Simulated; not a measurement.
# Pd6S16W4, a composed functional: a self-consistent calculation at fixed positions

Program: an electronic-structure code (development build), plane waves with its own PAW datasets. The cell is disordered. It was generated, and needn't be a real material.

## Input

Lengths are in Å, energies in eV and positions fractional. Keys for the starting density, mixing and convergence are left out.

```yaml
crystal:
  lattice:
    - [7.898951, -1.098543, 0.720545]
    - [0.642975, 8.71039, 0.764224]
    - [2.077854, 1.565962, 9.021705]
  atoms:
    - { symbol: Pd, position: [0.176748, 0.245906, 0.021504] }
    - { symbol: Pd, position: [0.133327, 0.869388, 0.018448] }
    - { symbol: Pd, position: [0.528222, 0.117864, 0.89631] }
    - { symbol: Pd, position: [0.587965, 0.912515, 0.194184] }
    - { symbol: Pd, position: [0.491176, 0.253447, 0.176214] }
    - { symbol: Pd, position: [0.934239, 0.181436, 0.764628] }
    - { symbol: S, position: [0.859522, 0.058084, 0.277891] }
    - { symbol: S, position: [0.414297, 0.394983, 0.719913] }
    - { symbol: S, position: [0.851755, 0.346875, 0.99377] }
    - { symbol: S, position: [0.758055, 0.461594, 0.743678] }
    - { symbol: S, position: [0.194988, 0.024938, 0.514243] }
    - { symbol: S, position: [0.23689, 0.981193, 0.243125] }
    - { symbol: S, position: [0.831941, 0.015616, 0.571567] }
    - { symbol: S, position: [0.233894, 0.710364, 0.631653] }
    - { symbol: S, position: [0.976789, 0.3446, 0.277495] }
    - { symbol: S, position: [0.469759, 0.365632, 0.439666] }
    - { symbol: S, position: [0.789271, 0.850026, 0.860947] }
    - { symbol: S, position: [0.5335, 0.045889, 0.500987] }
    - { symbol: W, position: [0.245505, 0.605042, 0.30826] }
    - { symbol: W, position: [0.475543, 0.598418, 0.94278] }
    - { symbol: W, position: [0.755215, 0.589709, 0.166681] }
    - { symbol: W, position: [0.624323, 0.711553, 0.524763] }
    - { symbol: S, position: [0.003063, 0.788519, 0.487872] }
    - { symbol: S, position: [0.284829, 0.11144, 0.728625] }
    - { symbol: S, position: [0.101193, 0.583078, 0.932436] }
    - { symbol: S, position: [0.73667, 0.302568, 0.546753] }
kpoints:
  mp_grid: { grid: [3, 2, 2], shift: [0.5, 0.5, 0.0] }
magnetization:
  spin_polarized: false
scf:
  occupations: { method: fermi_dirac }
  lower_state_search: "off"
hamiltonian:
  pseudopotentials: { kind: paw }
  xc: { exchange: r2scan, correlation: pbesol }
basis:
  ecutwfc: 500
```

## Result

- Free energy: -98099.3335 eV per cell, -3773.0513 eV per atom (its zero depends on the PAW datasets)
- Energy extrapolated to zero smearing: -98098.8731 eV per cell
- Valence electrons: 260
- k-points at the start of the run: 6
- Spin: not polarised

Electrons near each atom are the smooth valence density's integral over a sphere (radii in Å: Pd 1.40, S 1.32, W 1.40). The spheres may overlap, only waves up to 11 Å⁻¹ are summed, and the values aren't ionic charges.

| Atom | Electrons |
|---|---|
| Pd 1 | 16.91 |
| Pd 2 | 16.87 |
| Pd 3 | 16.90 |
| Pd 4 | 16.89 |
| Pd 5 | 16.89 |
| Pd 6 | 16.91 |
| S 7 | 4.98 |
| S 8 | 5.03 |
| S 9 | 5.01 |
| S 10 | 4.99 |
| S 11 | 4.99 |
| S 12 | 5.03 |
| S 13 | 5.01 |
| S 14 | 4.95 |
| S 15 | 4.99 |
| S 16 | 5.02 |
| S 17 | 4.99 |
| S 18 | 4.96 |
| W 19 | 11.60 |
| W 20 | 11.60 |
| W 21 | 11.60 |
| W 22 | 11.63 |
| S 23 | 5.06 |
| S 24 | 5.05 |
| S 25 | 4.99 |
| S 26 | 4.99 |

Long-wave Fourier components of the smooth valence density, as its integral over the cell times exp(-iG·r), in electrons:

| h k l | d, Å | Re | Im |
|---|---|---|---|
| 0 0 1 | 8.611 | 38.7 | -12.0 |
| 0 1 0 | 8.367 | 19.5 | -17.9 |
| 1 0 0 | 7.605 | -22.1 | -0.22 |
| 0 1 1 | 7.140 | 21.2 | -13.3 |
| 1 0 1 | 6.842 | -6.63 | -0.63 |
| 1 -1 0 | 6.072 | 4.36 | -3.15 |
| 1 1 1 | 5.596 | -1.34 | 18.5 |
| 0 1 -1 | 5.276 | -11.9 | -21.3 |
| 1 1 0 | 5.269 | 2.49 | -0.26 |
| 1 -1 1 | 5.041 | -7.84 | -7.46 |
| 1 0 -1 | 4.988 | 4.95 | -32.3 |
| 1 -1 -1 | 4.887 | 8.53 | -17.2 |
| 0 1 2 | 4.389 | 2.83 | 14.7 |
| 1 0 2 | 4.368 | 11.9 | -16.8 |

This state isn't known to be the ground state.
